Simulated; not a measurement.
# Zn15Te16, r2SCAN: a self-consistent calculation at fixed positions

Program: an electronic-structure code (development build), plane waves with its own PAW datasets. The cell is a crystal's, with a point defect. It was generated, and needn't be a real material.

## Input

Lengths are in Å, energies in eV and positions fractional. Keys for the starting density, mixing and convergence are left out.

```yaml
crystal:
  lattice:
    - [-2.900697, 6.105353, 8.898929]
    - [9.013494, -6.262163, 3.17465]
    - [2.814116, 6.076085, -2.975658]
  atoms:
    - { symbol: Zn, position: [0.987731, 0.991356, 0.01343] }
    - { symbol: Zn, position: [0.002714, 0.500178, 0.481585] }
    - { symbol: Zn, position: [0.11219, 0.691349, 0.061769] }
    - { symbol: Zn, position: [0.372857, 0.038548, 0.159542] }
    - { symbol: Zn, position: [0.499102, 0.737442, 0.22667] }
    - { symbol: Zn, position: [0.78053, 0.136613, 0.370599] }
    - { symbol: Zn, position: [0.133656, 0.196622, 0.546213] }
    - { symbol: Zn, position: [0.253091, 0.383602, 0.108622] }
    - { symbol: Zn, position: [0.348548, 0.549589, 0.69546] }
    - { symbol: Zn, position: [0.489505, 0.243139, 0.770441] }
    - { symbol: Zn, position: [0.626467, 0.432109, 0.302405] }
    - { symbol: Zn, position: [0.742179, 0.595565, 0.874628] }
    - { symbol: Zn, position: [0.882648, 0.825859, 0.434221] }
    - { symbol: Zn, position: [0.254566, 0.868578, 0.606092] }
    - { symbol: Zn, position: [0.634317, 0.944151, 0.839214] }
    - { symbol: Te, position: [0.183435, 0.640812, 0.742282] }
    - { symbol: Te, position: [0.289774, 0.822541, 0.278148] }
    - { symbol: Te, position: [0.550784, 0.220741, 0.414271] }
    - { symbol: Te, position: [0.661621, 0.883931, 0.459903] }
    - { symbol: Te, position: [0.936478, 0.29474, 0.554451] }
    - { symbol: Te, position: [0.203221, 0.19276, 0.221963] }
    - { symbol: Te, position: [0.324448, 0.333549, 0.777659] }
    - { symbol: Te, position: [0.435951, 0.551378, 0.341357] }
    - { symbol: Te, position: [0.552476, 0.700723, 0.894527] }
    - { symbol: Te, position: [0.678202, 0.398755, 0.940735] }
    - { symbol: Te, position: [0.820669, 0.596485, 0.53084] }
    - { symbol: Te, position: [0.953173, 0.795488, 0.102062] }
    - { symbol: Te, position: [0.063466, 0.962406, 0.653358] }
    - { symbol: Te, position: [0.422497, 0.022331, 0.790342] }
    - { symbol: Te, position: [0.834057, 0.079095, 0.034777] }
    - { symbol: Te, position: [0.043133, 0.465504, 0.162758] }
kpoints:
  mp_grid: { grid: [2, 2, 3], shift: [0.0, 0.0, 0.0] }
magnetization:
  spin_polarized: false
scf:
  occupations: { method: cold, width: 0.0334 }
  lower_state_search: "off"
hamiltonian:
  pseudopotentials: { kind: paw }
  xc: r2scan
basis:
  ecutwfc: 500
```

## Result

- Free energy: -161810.4724 eV per cell, -5219.6927 eV per atom (its zero depends on the PAW datasets)
- Energy extrapolated to zero smearing: -161810.4725 eV per cell
- Valence electrons: 436
- k-points at the start of the run: 8
- Spin: not polarised

Electrons near each atom are the smooth valence density's integral over a sphere (radii in Å: Zn 1.40, Te 1.40). The spheres may overlap, only waves up to 11 Å⁻¹ are summed, and the values aren't ionic charges.

| Atom | Electrons |
|---|---|
| Zn 1 | 11.65 |
| Zn 2 | 11.67 |
| Zn 3 | 11.67 |
| Zn 4 | 11.03 |
| Zn 5 | 11.61 |
| Zn 6 | 11.40 |
| Zn 7 | 11.24 |
| Zn 8 | 11.41 |
| Zn 9 | 11.41 |
| Zn 10 | 11.66 |
| Zn 11 | 11.13 |
| Zn 12 | 11.31 |
| Zn 13 | 11.33 |
| Zn 14 | 11.58 |
| Zn 15 | 11.11 |
| Te 16 | 14.33 |
| Te 17 | 14.32 |
| Te 18 | 14.16 |
| Te 19 | 14.21 |
| Te 20 | 14.30 |
| Te 21 | 14.23 |
| Te 22 | 14.37 |
| Te 23 | 14.25 |
| Te 24 | 14.25 |
| Te 25 | 14.31 |
| Te 26 | 14.23 |
| Te 27 | 14.36 |
| Te 28 | 14.24 |
| Te 29 | 14.31 |
| Te 30 | 14.41 |
| Te 31 | 14.20 |

Long-wave Fourier components of the smooth valence density, as its integral over the cell times exp(-iG·r), in electrons:

| h k l | d, Å | Re | Im |
|---|---|---|---|
| 1 0 0 | 10.706 | -3.85 | -15.7 |
| 0 1 0 | 10.561 | -4.22 | 12.2 |
| 1 -1 0 | 8.893 | 10.6 | -4.56 |
| 0 0 1 | 7.059 | -9.47 | -7.48 |
| 0 1 -1 | 6.761 | 2.97 | 10.1 |
| 1 1 0 | 6.632 | 0.41 | 10.8 |
| 1 -1 1 | 6.104 | 27.5 | -0.16 |
| 1 0 -1 | 6.029 | -14.5 | 10.7 |
| 1 0 1 | 5.766 | -3.53 | -20.2 |
| 2 -1 0 | 5.441 | 2.79 | 7.63 |
| 1 1 -1 | 5.394 | 13.9 | 22.9 |
| 1 -2 0 | 5.384 | 7.61 | 12.8 |
| 2 0 0 | 5.353 | 7.32 | 0.20 |
| 0 2 0 | 5.280 | 4.82 | 2.27 |

This state isn't known to be the ground state.
